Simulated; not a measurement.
# K2Cl6Sn, PBE: a self-consistent calculation at fixed positions

Program: an electronic-structure code (development build), plane waves with its own PAW datasets. The cell is a crystal's, with a point defect. It was generated, and needn't be a real material.

## Input

Lengths are in Å, energies in eV and positions fractional. Keys for the starting density, mixing and convergence are left out.

```yaml
crystal:
  lattice:
    - [0.056481, 5.059146, 5.079571]
    - [5.053173, 0.110422, 5.02563]
    - [5.15412, 5.106153, 0.009475]
  atoms:
    - { symbol: K, position: [0.248845, 0.24635, 0.253184] }
    - { symbol: K, position: [0.754969, 0.750437, 0.752118] }
    - { symbol: Cl, position: [0.995998, 0.991057, 0.001071] }
    - { symbol: Cl, position: [0.760746, 0.251912, 0.237612] }
    - { symbol: Cl, position: [0.246854, 0.755053, 0.244689] }
    - { symbol: Cl, position: [0.239136, 0.769014, 0.749025] }
    - { symbol: Cl, position: [0.750992, 0.249871, 0.755513] }
    - { symbol: Sn, position: [0.239996, 0.248551, 0.759472] }
    - { symbol: Cl, position: [0.748945, 0.76821, 0.238363] }
kpoints:
  mp_grid: { grid: [3, 3, 3], shift: [0.0, 0.0, 0.0] }
magnetization:
  spin_polarized: false
scf:
  occupations: { method: cold, width: 0.0837 }
  lower_state_search: "off"
hamiltonian:
  pseudopotentials: { kind: paw }
  xc: pbe
basis:
  ecutwfc: 420
```

## Result

- Free energy: -15580.7558 eV per cell, -1731.1951 eV per atom (its zero depends on the PAW datasets)
- Energy extrapolated to zero smearing: -15580.7582 eV per cell
- Valence electrons: 74
- k-points at the start of the run: 14
- Spin: not polarised

Electrons near each atom are the smooth valence density's integral over a sphere (radii in Å: K 1.40, Cl 1.28, Sn 1.40). The spheres may overlap, only waves up to 11 Å⁻¹ are summed, and the values aren't ionic charges.

| Atom | Electrons |
|---|---|
| K 1 | 7.79 |
| K 2 | 7.79 |
| Cl 3 | 6.19 |
| Cl 4 | 6.10 |
| Cl 5 | 6.10 |
| Cl 6 | 6.11 |
| Cl 7 | 6.11 |
| Sn 8 | 11.97 |
| Cl 9 | 6.19 |

Long-wave Fourier components of the smooth valence density, as its integral over the cell times exp(-iG·r), in electrons:

| h k l | d, Å | Re | Im |
|---|---|---|---|
| 1 1 1 | 5.899 | 6.18 | -5.17 |
| 0 0 1 | 5.884 | 7.56 | 5.52 |
| 1 0 0 | 5.811 | 7.54 | -5.35 |
| 0 1 0 | 5.729 | 7.36 | -5.30 |
| 0 1 1 | 5.073 | 8.13 | -0.36 |
| 1 1 0 | 5.047 | -2.78 | -0.62 |
| 1 0 1 | 5.025 | 8.03 | 1.38 |
| 1 1 2 | 3.627 | 12.1 | -0.49 |
| 1 0 -1 | 3.595 | 2.15 | -0.28 |
| 2 1 1 | 3.584 | 2.01 | -0.77 |
| 1 2 1 | 3.562 | 2.11 | 1.39 |
| 0 1 -1 | 3.539 | 2.04 | -0.11 |
| 1 -1 0 | 3.516 | 11.9 | -0.12 |
| 0 1 2 | 3.086 | 3.92 | 4.82 |

This state isn't known to be the ground state.
